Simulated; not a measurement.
# Cl2Co, r2SCANh: a self-consistent calculation at fixed positions

Program: an electronic-structure code (development build), plane waves with its own PAW datasets. The cell is a known structure type with other elements put in, at an estimated volume. It was generated, and needn't be a real material.

## Input

Lengths are in Å, energies in eV and positions fractional. Keys for the starting density, mixing and convergence are left out.

```yaml
crystal:
  lattice:
    - [3.32950812, 0.0, 0.0]
    - [-1.66475457, 2.88344133, 0.0]
    - [-1.66475457, 0.96114745, 6.35973498]
  atoms:
    - { symbol: Cl, position: [0.421, 0.579, 0.263] }
    - { symbol: Co, position: [0.0, 0.0, 0.0], spin: 3.0 }
    - { symbol: Cl, position: [0.246, 0.754, 0.738] }
kpoints:
  mp_grid: { grid: [4, 4, 2], shift: [0, 0, 0] }
magnetization:
  spin_polarized: true
scf:
  occupations: { method: fermi_dirac }
hamiltonian:
  pseudopotentials: { kind: paw }
  xc: r2scanh
basis:
  ecutwfc: 500
```

## Result

The hybrid ran on the mesh above. Its free energy and density were then corrected to a 6×6×3 mesh, by adding the change that an r2SCAN run showed between the two meshes.

- Free energy: -7300.1677 eV per cell, -2433.3892 eV per atom (its zero depends on the PAW datasets)
- Valence electrons: 31
- k-points at the start of the run: 14
- Spin: collinear
- Total spin moment of the cell: about 3.0 μB

Electrons near each atom are the smooth valence density's integral over a sphere (radii in Å: Cl 1.28, Co 1.39). The spheres may overlap, only waves up to 11 Å⁻¹ are summed, and the values aren't ionic charges. The spin moments are the program's own, from other spheres that don't overlap.

| Atom | Electrons | Spin moment, μB |
|---|---|---|
| Cl 1 | 6.23 | 0.14 |
| Co 2 | 15.87 | 2.67 |
| Cl 3 | 6.24 | 0.14 |

Long-wave Fourier components of the smooth valence density, as its integral over the cell times exp(-iG·r), in electrons:

| h k l | d, Å | Re | Im |
|---|---|---|---|
| 0 0 1 | 6.360 | 14.5 | 0.00 |
| 0 0 2 | 3.180 | 5.20 | 0.05 |
| 0 1 0 | 2.851 | 9.34 | 4.82 |
| 1 0 0 | 2.851 | 9.34 | -4.82 |
| 1 -1 -1 | 2.851 | 9.33 | 4.81 |
| 1 -1 0 | 2.760 | 10.5 | 2.47 |
| 0 1 1 | 2.760 | 10.5 | 2.49 |
| 1 0 -1 | 2.760 | 10.5 | -2.49 |
| 1 -1 -2 | 2.468 | 12.6 | -2.45 |
| 0 1 -1 | 2.468 | 12.6 | -2.41 |
| 1 0 1 | 2.468 | 12.6 | 2.41 |
| 1 0 -2 | 2.300 | 12.6 | 3.30 |
| 1 -1 1 | 2.300 | 12.6 | -3.33 |
| 0 1 2 | 2.300 | 12.6 | -3.30 |

This state isn't known to be the ground state.
